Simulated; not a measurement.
# Co2O4, PBEsol +U with spin-orbit coupling: a self-consistent calculation at fixed positions

Program: an electronic-structure code (development build), plane waves with its own PAW datasets. The cell is a known structure type with other elements put in, at an estimated volume. It was generated, and needn't be a real material.

## Input

Lengths are in Å, energies in eV and positions fractional. Keys for the starting density, mixing and convergence are left out.

```yaml
crystal:
  lattice:
    - [4.50903572, 0.0, 0.0]
    - [0.0, 4.50903572, 0.0]
    - [0.0, 0.0, 2.96402219]
  atoms:
    - { symbol: Co, position: [0.0, 0.0, 0.0] }
    - { symbol: Co, position: [0.5, 0.5, 0.5] }
    - { symbol: O, position: [0.304, 0.304, 0.0] }
    - { symbol: O, position: [0.696, 0.696, 0.0] }
    - { symbol: O, position: [0.804, 0.196, 0.5] }
    - { symbol: O, position: [0.196, 0.804, 0.5] }
kpoints:
  mp_grid: { grid: [4, 4, 6], shift: [0.0, 0.0, 0.0] }
magnetization:
  noncollinear: true
  spin_orbit: true
scf:
  occupations: { method: gaussian, width: 0.033 }
hamiltonian:
  pseudopotentials: { kind: paw_fr }
  xc: pbesol
  hubbard:
    projectors: all-electron-ortho-atomic
    sites: [{ species: Co, l: d, u_eff: 6.21 }]
basis:
  ecutwfc: 420
```

## Result

- Free energy: -12416.1580 eV per cell, -2069.3597 eV per atom (its zero depends on the PAW datasets)
- Energy extrapolated to zero smearing: -12416.1543 eV per cell
- Valence electrons: 58
- k-points at the start of the run: 24
- Spin: spinor wavefunctions, with every site's spin moment under 0.01 μB

Electrons near each atom are the smooth valence density's integral over a sphere (radii in Å: Co 1.39, O 0.95). The spheres may overlap, only waves up to 11 Å⁻¹ are summed, and the values aren't ionic charges.

| Atom | Electrons |
|---|---|
| Co 1 | 17.46 |
| Co 2 | 17.46 |
| O 3 | 5.52 |
| O 4 | 5.52 |
| O 5 | 5.52 |
| O 6 | 5.52 |

Eigenvalues of the Hubbard occupation matrices (spin and orbital together):

- Co 1 3d: 0.35 0.35 0.36 0.36 0.95 0.95 0.96 0.96 0.99 0.99
- Co 2 3d: 0.35 0.35 0.36 0.36 0.95 0.95 0.96 0.96 0.99 0.99

Long-wave Fourier components of the smooth valence density, as the integral over the cell of the density times exp(-iG·r), in electrons:

| h k l | d, Å | Re | Im |
|---|---|---|---|
| 1 1 0 | 3.188 | 27.4 | 0.00 |
| 1 -1 0 | 3.188 | 27.4 | 0.00 |
| 0 1 1 | 2.477 | 17.3 | 0.00 |
| 0 1 -1 | 2.477 | 17.3 | 0.00 |
| 1 0 1 | 2.477 | 17.3 | 0.00 |
| 1 0 -1 | 2.477 | 17.3 | 0.00 |
| 0 2 0 | 2.255 | 10.3 | 0.00 |
| 2 0 0 | 2.255 | 10.3 | 0.00 |
| 1 1 1 | 2.171 | -11.6 | 0.00 |
| 1 1 -1 | 2.171 | -11.6 | 0.00 |
| 1 -1 1 | 2.171 | 11.6 | 0.00 |
| 1 -1 -1 | 2.171 | 11.6 | 0.00 |
| 1 2 0 | 2.017 | 7.08 | 0.00 |
| 1 -2 0 | 2.017 | -7.08 | 0.00 |

A later search on this cell and these settings reached a state 155 meV per atom lower, so the state above isn't the ground state.
